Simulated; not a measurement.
# Nd4Tl2, a composed functional: a self-consistent calculation at fixed positions

Program: an electronic-structure code (development build), plane waves with its own PAW datasets. The cell matches entry 1538925 of the Crystallography Open Database, at 0.993 times its volume per atom.

## Input

Lengths are in Å, energies in eV and positions fractional. Keys for the starting density, mixing and convergence are left out.

```yaml
crystal:
  lattice:
    - [5.48436244, 0.0, 0.0]
    - [-2.74218122, 4.74959952, 0.0]
    - [0.0, 0.0, 6.82203615]
  atoms:
    - { symbol: Nd, position: [0.3333, 0.6667, 0.75] }
    - { symbol: Nd, position: [0.6666, 0.3333, 0.25] }
    - { symbol: Tl, position: [0.3333, 0.6667, 0.25] }
    - { symbol: Tl, position: [0.6666, 0.3333, 0.75] }
    - { symbol: Nd, position: [0.0, 0.0, 0.0] }
    - { symbol: Nd, position: [0.0, 0.0, 0.5] }
kpoints:
  mp_grid: { grid: [4, 4, 3], shift: [0.0, 0.0, 0.0] }
magnetization:
  spin_polarized: false
scf:
  occupations: { method: gaussian, width: 0.0157 }
  lower_state_search: "off"
hamiltonian:
  pseudopotentials: { kind: paw }
  xc: { exchange: { b88: 0.46, rpbe: 0.54 }, correlation: pbesol }
basis:
  ecutwfc: 420
```

## Result

- Free energy: -52411.0405 eV per cell, -8735.1734 eV per atom (its zero depends on the PAW datasets)
- Energy extrapolated to zero smearing: -52411.0345 eV per cell
- Valence electrons: 82
- k-points at the start of the run: 14
- Spin: not polarised

Electrons near each atom are the smooth valence density's integral over a sphere (radii in Å: Nd 1.40, Tl 1.40). The spheres may overlap, only waves up to 11 Å⁻¹ are summed, and the values aren't ionic charges.

| Atom | Electrons |
|---|---|
| Nd 1 | 11.59 |
| Nd 2 | 11.59 |
| Tl 3 | 11.45 |
| Tl 4 | 11.45 |
| Nd 5 | 11.58 |
| Nd 6 | 11.58 |

Long-wave Fourier components of the smooth valence density, as its integral over the cell times exp(-iG·r), in electrons:

| h k l | d, Å | Re | Im |
|---|---|---|---|
| 0 1 0 | 4.750 | 0.03 | 0.00 |
| 0 1 1 | 3.898 | 0.39 | 0.00 |
| 0 1 -1 | 3.898 | -0.39 | 0.00 |
| 1 0 1 | 3.898 | -0.39 | 0.00 |
| 1 0 -1 | 3.898 | 0.39 | 0.00 |
| 1 -1 1 | 3.898 | 0.39 | 0.00 |
| 1 -1 -1 | 3.898 | -0.39 | 0.00 |
| 0 0 2 | 3.411 | -15.9 | 0.00 |
| 0 1 2 | 2.771 | 23.8 | 0.00 |
| 0 1 -2 | 2.771 | 23.8 | 0.00 |
| 1 0 2 | 2.771 | 23.8 | 0.00 |
| 1 0 -2 | 2.771 | 23.8 | 0.00 |
| 1 -1 2 | 2.771 | 23.8 | 0.00 |
| 1 -1 -2 | 2.771 | 23.8 | 0.00 |

This state isn't known to be the ground state.
